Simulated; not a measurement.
# Mo4N2, a composed functional: a self-consistent calculation at fixed positions

Program: an electronic-structure code (development build), plane waves with its own PAW datasets. The cell is a known structure type with other elements put in, then strained and with its atoms displaced. It was generated, and needn't be a real material.

## Input

Lengths are in Å, energies in eV and positions fractional. Keys for the starting density, mixing and convergence are left out.

```yaml
crystal:
  lattice:
    - [3.014869, 0.010589, -0.005111]
    - [0.010589, 3.011435, -0.012949]
    - [-0.01294, -0.032783, 7.591911]
  atoms:
    - { symbol: Mo, position: [0.996449, 0.499905, 0.900724], spin: 2.0 }
    - { symbol: Mo, position: [0.499078, 0.01448, 0.101032], spin: 2.0 }
    - { symbol: Mo, position: [0.015286, 0.502118, 0.338404], spin: -2.0 }
    - { symbol: Mo, position: [0.502216, 0.997234, 0.662897], spin: -2.0 }
    - { symbol: "N", position: [0.994897, 0.498021, 0.618983] }
    - { symbol: "N", position: [0.48587, 0.010833, 0.377008] }
kpoints:
  mp_grid: { grid: [6, 6, 3], shift: [0, 0, 0] }
magnetization:
  spin_polarized: true
scf:
  occupations: { method: fermi_dirac }
hamiltonian:
  pseudopotentials: { kind: paw }
  xc: { preset: r2scan0, exx: 0.224 }
basis:
  ecutwfc: 500
```

## Result

- Free energy: -20636.5752 eV per cell, -3439.4292 eV per atom (its zero depends on the PAW datasets)
- Energy extrapolated to zero smearing: -20636.5683 eV per cell
- Valence electrons: 66
- k-points at the start of the run: 56
- Spin: collinear
- Total spin moment of the cell: about -0.1 μB

Electrons near each atom are the smooth valence density's integral over a sphere (radii in Å: Mo 1.40, N 1.02). The spheres may overlap, only waves up to 11 Å⁻¹ are summed, and the values aren't ionic charges. The spin moments are the program's own, from other spheres that don't overlap.

| Atom | Electrons | Spin moment, μB |
|---|---|---|
| Mo 1 | 13.12 | 0.44 |
| Mo 2 | 13.15 | -0.43 |
| Mo 3 | 13.09 | 0.53 |
| Mo 4 | 13.03 | -0.59 |
| N 5 | 5.18 | -0.02 |
| N 6 | 5.20 | 0.02 |

Long-wave Fourier components of the smooth valence density, as its integral over the cell times exp(-iG·r), in electrons:

| h k l | d, Å | Re | Im |
|---|---|---|---|
| 0 0 1 | 7.592 | 0.51 | -0.14 |
| 0 0 2 | 3.796 | -2.27 | 0.01 |
| 1 0 0 | 3.015 | -0.03 | -0.72 |
| 0 1 0 | 3.011 | -0.04 | -0.77 |
| 0 1 -1 | 2.807 | 0.59 | 0.13 |
| 1 0 -1 | 2.805 | 1.02 | -0.09 |
| 1 0 1 | 2.799 | -1.13 | 1.16 |
| 0 1 1 | 2.791 | -0.49 | -1.04 |
| 0 0 3 | 2.531 | 12.2 | 0.06 |
| 0 1 -2 | 2.369 | -0.03 | 15.4 |
| 1 0 -2 | 2.365 | -0.40 | -15.3 |
| 1 0 2 | 2.357 | 1.11 | 15.7 |
| 0 1 2 | 2.349 | -0.66 | -15.6 |
| 1 1 0 | 2.138 | -24.0 | 0.67 |

This state isn't known to be the ground state.
